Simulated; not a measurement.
# B8Fe2, r2SCAN +U: a self-consistent calculation at fixed positions

Program: an electronic-structure code (development build), plane waves with its own PAW datasets. The cell is a known structure type with other elements put in, then strained and with its atoms displaced. It was generated, and needn't be a real material.

## Input

Lengths are in Å, energies in eV and positions fractional. Keys for the starting density, mixing and convergence are left out.

```yaml
crystal:
  lattice:
    - [4.93796, -0.000461, -0.013915]
    - [-0.000461, 4.984357, 0.005146]
    - [-0.007733, 0.00286, 2.766363]
  atoms:
    - { symbol: B, position: [0.396476, 0.888366, 0.995435] }
    - { symbol: B, position: [0.11122, 0.393681, 0.996794] }
    - { symbol: B, position: [0.608496, 0.114084, 0.003259] }
    - { symbol: B, position: [0.898234, 0.608674, 0.990268] }
    - { symbol: Fe, position: [0.002015, 0.998837, 0.014112] }
    - { symbol: Fe, position: [0.494845, 0.510217, 0.989932] }
    - { symbol: B, position: [0.183112, 0.688649, 0.511756] }
    - { symbol: B, position: [0.318167, 0.177741, 0.501183] }
    - { symbol: B, position: [0.819539, 0.324423, 0.505151] }
    - { symbol: B, position: [0.676128, 0.809819, 0.479298] }
kpoints:
  mp_grid: { grid: [4, 4, 6], shift: [0.0, 0.5, 0.0] }
magnetization:
  spin_polarized: false
scf:
  occupations: { method: methfessel_paxton, width: 0.0181 }
  lower_state_search: "off"
hamiltonian:
  pseudopotentials: { kind: paw }
  xc: r2scan
  hubbard:
    projectors: all-electron-ortho-atomic
    sites: [{ species: Fe, l: d, u_eff: 6.05 }]
basis:
  ecutwfc: 500
```

## Result

- Free energy: -10204.0593 eV per cell, -1020.4059 eV per atom (its zero depends on the PAW datasets)
- Energy extrapolated to zero smearing: -10204.0593 eV per cell
- Valence electrons: 56
- k-points at the start of the run: 48
- Spin: not polarised

Electrons near each atom are the smooth valence density's integral over a sphere (radii in Å: B 1.15, Fe 1.40). The spheres may overlap, only waves up to 11 Å⁻¹ are summed, and the values aren't ionic charges.

| Atom | Electrons |
|---|---|
| B 1 | 3.73 |
| B 2 | 3.68 |
| B 3 | 3.59 |
| B 4 | 3.69 |
| Fe 5 | 17.02 |
| Fe 6 | 17.12 |
| B 7 | 2.97 |
| B 8 | 2.92 |
| B 9 | 2.91 |
| B 10 | 2.93 |

Eigenvalues of the Hubbard occupation matrices (for one spin):

- Fe 5 3d: 0.56 0.61 0.62 0.86 0.87
- Fe 6 3d: 0.57 0.60 0.62 0.86 0.88

Long-wave Fourier components of the smooth valence density, as its integral over the cell times exp(-iG·r), in electrons:

| h k l | d, Å | Re | Im |
|---|---|---|---|
| 0 1 0 | 4.984 | -0.12 | 1.16 |
| 1 0 0 | 4.938 | -0.07 | -0.74 |
| 1 -1 0 | 3.508 | 19.6 | 0.86 |
| 1 1 0 | 3.508 | 19.8 | -0.63 |
| 0 0 1 | 2.766 | 22.6 | -0.19 |
| 0 2 0 | 2.492 | 18.8 | -1.19 |
| 2 0 0 | 2.469 | 19.1 | 0.35 |
| 0 1 1 | 2.421 | -0.04 | -0.99 |
| 1 0 -1 | 2.419 | -0.16 | 0.93 |
| 0 1 -1 | 2.417 | -0.02 | 2.35 |
| 1 0 1 | 2.408 | 0.18 | -1.83 |
| 1 -2 0 | 2.225 | 0.22 | -1.80 |
| 1 2 0 | 2.225 | 0.19 | 0.92 |
| 2 -1 0 | 2.213 | 0.07 | -1.60 |

This state isn't known to be the ground state.
